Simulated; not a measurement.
# Ti2C2O6, LDA: a self-consistent calculation at fixed positions

Program: an electronic-structure code (development build), plane waves with its own PAW datasets. The cell is a known structure type with other elements put in, at an estimated volume. It was generated, and needn't be a real material.

## Input

Lengths are in Å, energies in eV and positions fractional. Keys for the starting density, mixing and convergence are left out.

```yaml
crystal:
  lattice:
    - [4.41283993, 0.0, 0.0]
    - [-2.20641947, 3.82163215, 0.0]
    - [0.0, -2.54775179, 4.24088995]
  atoms:
    - { symbol: Ti, position: [0.0, 0.0, 0.0] }
    - { symbol: Ti, position: [0.5, 0.0, 0.5] }
    - { symbol: C, position: [0.25, 0.5, 0.75] }
    - { symbol: C, position: [0.75, 0.5, 0.25] }
    - { symbol: O, position: [0.5387, 0.5, 0.75] }
    - { symbol: O, position: [0.25, 0.7887, 0.75] }
    - { symbol: O, position: [0.9613, 0.2113, 0.75] }
    - { symbol: O, position: [0.4613, 0.5, 0.25] }
    - { symbol: O, position: [0.75, 0.2113, 0.25] }
    - { symbol: O, position: [0.0387, 0.7887, 0.25] }
kpoints:
  mp_grid: { grid: [5, 6, 4], shift: [0.0, 0.0, 0.0] }
magnetization:
  spin_polarized: false
scf:
  occupations: { method: tetrahedron }
  lower_state_search: "off"
hamiltonian:
  pseudopotentials: { kind: paw }
  xc: lda
basis:
  ecutwfc: 420
```

## Result

- Free energy: -8717.5042 eV per cell, -871.7504 eV per atom (its zero depends on the PAW datasets)
- Valence electrons: 68
- k-points at the start of the run: 62
- Spin: not polarised

Electrons near each atom are the smooth valence density's integral over a sphere (radii in Å: Ti 1.40, C 1.06, O 0.95). The spheres may overlap, only waves up to 11 Å⁻¹ are summed, and the values aren't ionic charges.

| Atom | Electrons |
|---|---|
| Ti 1 | 12.82 |
| Ti 2 | 12.82 |
| C 3 | 6.24 |
| C 4 | 6.24 |
| O 5 | 6.15 |
| O 6 | 6.15 |
| O 7 | 6.15 |
| O 8 | 6.15 |
| O 9 | 6.15 |
| O 10 | 6.15 |

Long-wave Fourier components of the smooth valence density, as its integral over the cell times exp(-iG·r), in electrons:

| h k l | d, Å | Re | Im |
|---|---|---|---|
| 1 -1 1 | 3.276 | 6.32 | 0.00 |
| 0 1 0 | 3.276 | 6.32 | 0.00 |
| 1 0 -1 | 3.276 | 6.32 | 0.00 |
| 0 1 -2 | 2.445 | 19.4 | 0.00 |
| 1 0 1 | 2.445 | 19.4 | 0.00 |
| 1 -1 -1 | 2.445 | 19.4 | 0.00 |
| 2 -1 0 | 2.206 | 4.41 | 0.00 |
| 1 1 -1 | 2.206 | 4.41 | 0.00 |
| 1 -2 1 | 2.206 | 4.41 | 0.00 |
| 0 0 2 | 2.120 | -11.5 | 0.00 |
| 2 -1 1 | 1.957 | -14.4 | 0.00 |
| 2 -1 -1 | 1.957 | 14.4 | 0.00 |
| 1 1 0 | 1.957 | 14.4 | 0.00 |
| 1 1 -2 | 1.957 | -14.4 | 0.00 |

This state isn't known to be the ground state.
